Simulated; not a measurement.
# SrCl2, PBE: a self-consistent calculation at fixed positions

Program: an electronic-structure code (development build), plane waves with its own PAW datasets. The cell is strained, with displaced atoms. It was generated, and needn't be a real material.

## Input

Lengths are in Å, energies in eV and positions fractional. Keys for the starting density, mixing and convergence are left out.

```yaml
crystal:
  lattice:
    - [0.001482, 3.583932, 3.580852]
    - [3.582734, 0.000892, 3.581442]
    - [3.584713, 3.5865, -0.001086]
  atoms:
    - { symbol: Sr, position: [0.975055, 0.019875, 0.070149] }
    - { symbol: Cl, position: [0.290164, 0.233069, 0.296752] }
    - { symbol: Cl, position: [0.680683, 0.817303, 0.735572] }
kpoints:
  mp_grid: { grid: [4, 4, 4], shift: [0.0, 0.0, 0.0] }
magnetization:
  spin_polarized: false
scf:
  occupations: { method: fermi_dirac }
  lower_state_search: "off"
hamiltonian:
  pseudopotentials: { kind: paw }
  xc: pbe
basis:
  ecutwfc: 420
```

## Result

- Free energy: -5710.2772 eV per cell, -1903.4257 eV per atom (its zero depends on the PAW datasets)
- Energy extrapolated to zero smearing: -5710.2772 eV per cell
- Valence electrons: 24
- k-points at the start of the run: 36
- Spin: not polarised

Electrons near each atom are the smooth valence density's integral over a sphere (radii in Å: Sr 1.40, Cl 1.28). The spheres may overlap, only waves up to 11 Å⁻¹ are summed, and the values aren't ionic charges.

| Atom | Electrons |
|---|---|
| Sr 1 | 7.96 |
| Cl 2 | 6.25 |
| Cl 3 | 6.26 |

Long-wave Fourier components of the smooth valence density, as its integral over the cell times exp(-iG·r), in electrons:

| h k l | d, Å | Re | Im |
|---|---|---|---|
| 0 0 1 | 4.140 | 3.72 | -2.45 |
| 1 1 1 | 4.138 | 8.35 | -2.92 |
| 0 1 0 | 4.137 | 8.76 | -1.19 |
| 1 0 0 | 4.136 | 2.76 | 0.66 |
| 1 0 1 | 3.585 | -2.31 | -1.51 |
| 0 1 1 | 3.583 | -3.86 | -0.74 |
| 1 1 0 | 3.582 | -3.26 | 0.78 |
| 1 1 2 | 2.535 | 7.05 | -4.06 |
| 0 1 -1 | 2.534 | 8.30 | 0.88 |
| 1 0 -1 | 2.533 | 8.15 | 3.04 |
| 2 1 1 | 2.533 | 7.92 | -1.26 |
| 1 -1 0 | 2.533 | 7.79 | 2.11 |
| 1 2 1 | 2.533 | 8.24 | -3.61 |
| 1 0 2 | 2.162 | 4.47 | -2.10 |

This state isn't known to be the ground state.
